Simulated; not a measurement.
# Ga2O2Li2, r2SCAN: a self-consistent calculation at fixed positions

Program: an electronic-structure code (development build), plane waves with its own PAW datasets. The cell is a known structure type with other elements put in, then strained and with its atoms displaced. It was generated, and needn't be a real material.

## Input

Lengths are in Å, energies in eV and positions fractional. Keys for the starting density, mixing and convergence are left out.

```yaml
crystal:
  lattice:
    - [3.701993, 0.152634, -0.172361]
    - [-1.718811, 3.26776, 0.092572]
    - [-0.28003, 0.011991, 6.107794]
  atoms:
    - { symbol: Ga, position: [0.288682, 0.681697, 0.000998] }
    - { symbol: Ga, position: [0.664041, 0.329017, 0.548895] }
    - { symbol: O, position: [0.325779, 0.661022, 0.477634] }
    - { symbol: O, position: [0.64854, 0.349322, 0.955527] }
    - { symbol: Li, position: [0.012184, 0.029196, 0.261875] }
    - { symbol: Li, position: [0.036126, 0.995148, 0.780799] }
kpoints:
  mp_grid: { grid: [5, 5, 3], shift: [0.0, 0.5, 0.5] }
magnetization:
  spin_polarized: false
scf:
  occupations: { method: methfessel_paxton, width: 0.0328 }
  lower_state_search: "off"
hamiltonian:
  pseudopotentials: { kind: paw }
  xc: r2scan
basis:
  ecutwfc: 500
```

## Result

- Free energy: -9125.8212 eV per cell, -1520.9702 eV per atom (its zero depends on the PAW datasets)
- Energy extrapolated to zero smearing: -9125.8212 eV per cell
- Valence electrons: 44
- k-points at the start of the run: 38
- Spin: not polarised

Electrons near each atom are the smooth valence density's integral over a sphere (radii in Å: Ga 1.40, O 0.95, Li 1.40). The spheres may overlap, only waves up to 11 Å⁻¹ are summed, and the values aren't ionic charges.

| Atom | Electrons |
|---|---|
| Ga 1 | 12.04 |
| Ga 2 | 11.98 |
| O 3 | 5.54 |
| O 4 | 5.57 |
| Li 5 | 2.63 |
| Li 6 | 3.07 |

Long-wave Fourier components of the smooth valence density, as its integral over the cell times exp(-iG·r), in electrons:

| h k l | d, Å | Re | Im |
|---|---|---|---|
| 0 0 1 | 6.088 | 0.66 | 4.17 |
| 1 0 0 | 3.340 | -8.43 | -2.11 |
| 0 1 0 | 3.336 | -10.0 | 0.19 |
| 1 -1 0 | 3.118 | -12.2 | -2.91 |
| 0 0 2 | 3.044 | 21.3 | -0.79 |
| 1 0 -1 | 3.031 | 5.70 | -7.07 |
| 0 1 1 | 2.937 | 4.02 | 6.94 |
| 0 1 -1 | 2.914 | -3.20 | 10.2 |
| 1 -1 -1 | 2.873 | -6.14 | 6.28 |
| 1 0 1 | 2.835 | -1.76 | -10.5 |
| 1 -1 1 | 2.687 | 3.02 | 3.34 |
| 1 0 -2 | 2.344 | -14.9 | -3.85 |
| 1 -1 -2 | 2.274 | -12.2 | -2.51 |
| 0 1 2 | 2.259 | -15.7 | 3.53 |

This state isn't known to be the ground state.
